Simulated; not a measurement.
# GdAs, a composed functional: a self-consistent calculation at fixed positions

Program: an electronic-structure code (development build), plane waves with its own PAW datasets. The cell matches entry 9008637 of the Crystallography Open Database, at 0.999 times its volume per atom.

## Input

Lengths are in Å, energies in eV and positions fractional. Keys for the starting density, mixing and convergence are left out.

```yaml
crystal:
  lattice:
    - [0.0, 2.925875, 2.925875]
    - [2.925875, 0.0, 2.925875]
    - [2.925875, 2.925875, 0.0]
  atoms:
    - { symbol: Gd, position: [0.0, 0.0, 0.0] }
    - { symbol: As, position: [0.5, 0.5, 0.5] }
kpoints:
  mp_grid: { grid: [3, 3, 3], shift: [0, 0, 0] }
magnetization:
  spin_polarized: false
scf:
  occupations: { method: fermi_dirac }
hamiltonian:
  pseudopotentials: { kind: paw }
  xc:
    exchange: pbe
    correlation: pbe
    exx: { coeff: 0.47, omega: 0.156 }
basis:
  ecutwfc: 420
```

## Result

The hybrid ran on the mesh above. Its free energy and density were then corrected to a 5×5×5 mesh, by adding the change that a PBE run showed between the two meshes.

- Free energy: -14186.9967 eV per cell, -7093.4983 eV per atom (its zero depends on the PAW datasets)
- Valence electrons: 33
- Spin: not polarised

Electrons near each atom are the smooth valence density's integral over a sphere (radii in Å: Gd 1.40, As 1.40). The spheres may overlap, only waves up to 11 Å⁻¹ are summed, and the values aren't ionic charges.

| Atom | Electrons |
|---|---|
| Gd 1 | 15.96 |
| As 2 | 14.17 |

Long-wave Fourier components of the smooth valence density, as its integral over the cell times exp(-iG·r), in electrons:

| h k l | d, Å | Re | Im |
|---|---|---|---|
| 0 1 0 | 3.378 | 0.75 | 0.00 |
| 1 0 0 | 3.378 | 0.75 | 0.00 |
| 1 1 1 | 3.378 | 0.75 | 0.00 |
| 0 0 1 | 3.378 | 0.75 | 0.00 |
| 0 1 1 | 2.926 | 20.3 | 0.00 |
| 1 0 1 | 2.926 | 20.3 | 0.00 |
| 1 1 0 | 2.926 | 20.3 | 0.00 |
| 0 1 -1 | 2.069 | 14.4 | 0.00 |
| 1 0 -1 | 2.069 | 14.4 | 0.00 |
| 1 1 2 | 2.069 | 14.4 | 0.00 |
| 1 2 1 | 2.069 | 14.4 | 0.00 |
| 1 -1 0 | 2.069 | 14.4 | 0.00 |
| 2 1 1 | 2.069 | 14.4 | 0.00 |
| 0 2 1 | 1.764 | -0.75 | 0.00 |

A later search on this cell and these settings reached a lower state, so the state above isn't the ground state.
